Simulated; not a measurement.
# In2As2Ta2, a composed functional: a self-consistent calculation at fixed positions

Program: an electronic-structure code (development build), plane waves with its own PAW datasets. The cell is a known structure type with other elements put in, then strained and with its atoms displaced. It was generated, and needn't be a real material.

## Input

Lengths are in Å, energies in eV and positions fractional. Keys for the starting density, mixing and convergence are left out.

```yaml
crystal:
  lattice:
    - [3.792018, -0.008306, 0.015169]
    - [-0.008306, 3.813683, -0.006298]
    - [0.034061, -0.014142, 8.562811]
  atoms:
    - { symbol: In, position: [0.019962, 0.036136, 0.006223] }
    - { symbol: In, position: [0.496981, 0.473373, 0.016989] }
    - { symbol: As, position: [0.48455, 0.981171, 0.610649] }
    - { symbol: As, position: [0.989631, 0.590245, 0.402838] }
    - { symbol: Ta, position: [0.524872, 0.979915, 0.245562] }
    - { symbol: Ta, position: [0.002049, 0.504789, 0.741471] }
kpoints:
  mp_grid: { grid: [5, 5, 2], shift: [0.5, 0.0, 0.5] }
magnetization:
  spin_polarized: false
scf:
  occupations: { method: fermi_dirac }
  lower_state_search: "off"
hamiltonian:
  pseudopotentials: { kind: paw }
  xc: { exchange: rpbe, correlation: none }
basis:
  ecutwfc: 420
```

## Result

- Free energy: -40349.9945 eV per cell, -6724.9991 eV per atom (its zero depends on the PAW datasets)
- Energy extrapolated to zero smearing: -40349.9498 eV per cell
- Valence electrons: 82
- k-points at the start of the run: 25
- Spin: not polarised

Electrons near each atom are the smooth valence density's integral over a sphere (radii in Å: In 1.40, As 1.40, Ta 1.40). The spheres may overlap, only waves up to 11 Å⁻¹ are summed, and the values aren't ionic charges.

| Atom | Electrons |
|---|---|
| In 1 | 12.00 |
| In 2 | 12.02 |
| As 3 | 13.99 |
| As 4 | 13.99 |
| Ta 5 | 11.08 |
| Ta 6 | 10.89 |

Long-wave Fourier components of the smooth valence density, as its integral over the cell times exp(-iG·r), in electrons:

| h k l | d, Å | Re | Im |
|---|---|---|---|
| 0 0 1 | 8.563 | 1.17 | -0.82 |
| 0 0 2 | 4.281 | 7.48 | -4.81 |
| 0 1 0 | 3.814 | 1.57 | 5.30 |
| 1 0 0 | 3.792 | 0.02 | -0.49 |
| 0 1 -1 | 3.488 | -3.28 | -6.90 |
| 0 1 1 | 3.479 | 2.89 | -11.4 |
| 1 0 1 | 3.477 | 1.09 | 1.43 |
| 1 0 -1 | 3.457 | -3.56 | -3.29 |
| 0 0 3 | 2.854 | 21.6 | -3.99 |
| 0 1 -2 | 2.852 | 3.08 | 14.2 |
| 1 0 2 | 2.850 | 0.05 | 17.5 |
| 0 1 2 | 2.843 | -5.12 | -17.8 |
| 1 0 -2 | 2.827 | 3.20 | -21.1 |
| 1 -1 0 | 2.695 | -14.3 | -4.08 |

This state isn't known to be the ground state.
